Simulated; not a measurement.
# As3Sn4, PBEsol: a self-consistent calculation at fixed positions

Program: an electronic-structure code (development build), plane waves with its own PAW datasets. The cell is strained, with displaced atoms. It was generated, and needn't be a real material.

## Input

Lengths are in Å, energies in eV and positions fractional. Keys for the starting density, mixing and convergence are left out.

```yaml
crystal:
  lattice:
    - [0.636181, -3.982051, 0.023295]
    - [0.00149, 2.068715, -3.536794]
    - [12.120532, 0.119678, 0.065239]
  atoms:
    - { symbol: As, position: [0.928742, 0.973253, 0.020711] }
    - { symbol: Sn, position: [0.729208, 0.878626, 0.440338] }
    - { symbol: Sn, position: [0.362433, 0.17422, 0.587125] }
    - { symbol: Sn, position: [0.364749, 0.682814, 0.872273] }
    - { symbol: Sn, position: [0.571355, 0.248543, 0.134295] }
    - { symbol: As, position: [0.162607, 0.59743, 0.285717] }
    - { symbol: As, position: [0.92421, 0.443295, 0.732281] }
kpoints:
  mp_grid: { grid: [5, 5, 2], shift: [0.5, 0.0, 0.0] }
magnetization:
  spin_polarized: false
scf:
  occupations: { method: fermi_dirac }
  lower_state_search: "off"
hamiltonian:
  pseudopotentials: { kind: paw }
  xc: pbesol
basis:
  ecutwfc: 420
```

## Result

- Free energy: -38237.6318 eV per cell, -5462.5188 eV per atom (its zero depends on the PAW datasets)
- Energy extrapolated to zero smearing: -38237.5782 eV per cell
- Valence electrons: 101
- k-points at the start of the run: 26
- Spin: not polarised

Electrons near each atom are the smooth valence density's integral over a sphere (radii in Å: As 1.40, Sn 1.40). The spheres may overlap, only waves up to 11 Å⁻¹ are summed, and the values aren't ionic charges.

| Atom | Electrons |
|---|---|
| As 1 | 14.11 |
| Sn 2 | 12.21 |
| Sn 3 | 12.23 |
| Sn 4 | 12.22 |
| Sn 5 | 12.27 |
| As 6 | 13.87 |
| As 7 | 14.05 |

Long-wave Fourier components of the smooth valence density, as its integral over the cell times exp(-iG·r), in electrons:

| h k l | d, Å | Re | Im |
|---|---|---|---|
| 0 0 1 | 11.941 | 3.86 | 0.07 |
| 0 0 2 | 5.971 | 0.16 | -2.96 |
| 0 0 3 | 3.980 | 2.87 | -4.45 |
| 0 1 0 | 3.526 | -1.29 | 1.71 |
| 1 -1 0 | 3.510 | -9.36 | 5.13 |
| 0 1 1 | 3.466 | 5.58 | -4.23 |
| 1 0 1 | 3.460 | 5.24 | 3.65 |
| 1 -1 1 | 3.451 | 1.65 | 0.59 |
| 1 0 0 | 3.432 | 4.06 | -0.33 |
| 0 1 -1 | 3.304 | -2.15 | 7.22 |
| 1 -1 -1 | 3.290 | -0.17 | 5.01 |
| 1 0 2 | 3.225 | -2.57 | 14.9 |
| 0 1 2 | 3.161 | 3.67 | -5.59 |
| 1 0 -1 | 3.158 | 2.86 | -0.33 |

This state isn't known to be the ground state.
